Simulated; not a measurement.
# Rb2F2, r2SCAN: a self-consistent calculation at fixed positions

Program: an electronic-structure code (development build), plane waves with its own PAW datasets. The cell is strained, with displaced atoms. It was generated, and needn't be a real material.

## Input

Lengths are in Å, energies in eV and positions fractional. Keys for the starting density, mixing and convergence are left out.

```yaml
crystal:
  lattice:
    - [-2.734102, 0.006787, 2.706739]
    - [2.8344, 0.031612, 2.807037]
    - [0.024825, 5.480432, 0.038399]
  atoms:
    - { symbol: Rb, position: [0.076581, 0.020294, 0.999607] }
    - { symbol: Rb, position: [0.444733, 0.498909, 0.494073] }
    - { symbol: F, position: [0.946606, 0.085757, 0.498775] }
    - { symbol: F, position: [0.540963, 0.512891, 0.98562] }
kpoints:
  mp_grid: { grid: [5, 5, 4], shift: [0.5, 0.5, 0.5] }
magnetization:
  spin_polarized: false
scf:
  occupations: { method: fermi_dirac }
  lower_state_search: "off"
hamiltonian:
  pseudopotentials: { kind: paw }
  xc: r2scan
basis:
  ecutwfc: 500
```

## Result

- Free energy: -8180.9470 eV per cell, -2045.2368 eV per atom (its zero depends on the PAW datasets)
- Energy extrapolated to zero smearing: -8180.9470 eV per cell
- Valence electrons: 32
- k-points at the start of the run: 50
- Spin: not polarised

Electrons near each atom are the smooth valence density's integral over a sphere (radii in Å: Rb 1.40, F 0.96). The spheres may overlap, only waves up to 11 Å⁻¹ are summed, and the values aren't ionic charges.

| Atom | Electrons |
|---|---|
| Rb 1 | 7.50 |
| Rb 2 | 7.52 |
| F 3 | 6.73 |
| F 4 | 6.72 |

Long-wave Fourier components of the smooth valence density, as the integral over the cell of the density times exp(-iG·r), in electrons:

| h k l | d, Å | Re | Im |
|---|---|---|---|
| 0 0 1 | 5.480 | -0.03 | 0.32 |
| 0 1 0 | 3.989 | -0.94 | -3.47 |
| 1 0 0 | 3.847 | -0.44 | -0.71 |
| 0 1 1 | 3.250 | -1.69 | 2.52 |
| 0 1 -1 | 3.200 | -1.63 | 3.26 |
| 1 0 1 | 3.154 | -3.01 | -1.36 |
| 1 0 -1 | 3.143 | -2.68 | -0.60 |
| 1 -1 0 | 2.783 | 15.9 | 3.15 |
| 1 1 0 | 2.755 | 16.8 | -3.70 |
| 0 0 2 | 2.740 | 18.0 | 1.33 |
| 1 -1 -1 | 2.490 | 1.51 | -7.12 |
| 1 1 1 | 2.475 | -0.38 | -3.20 |
| 1 -1 1 | 2.473 | 1.80 | -6.46 |
| 1 1 -1 | 2.448 | -0.73 | -3.68 |

This state isn't known to be the ground state.
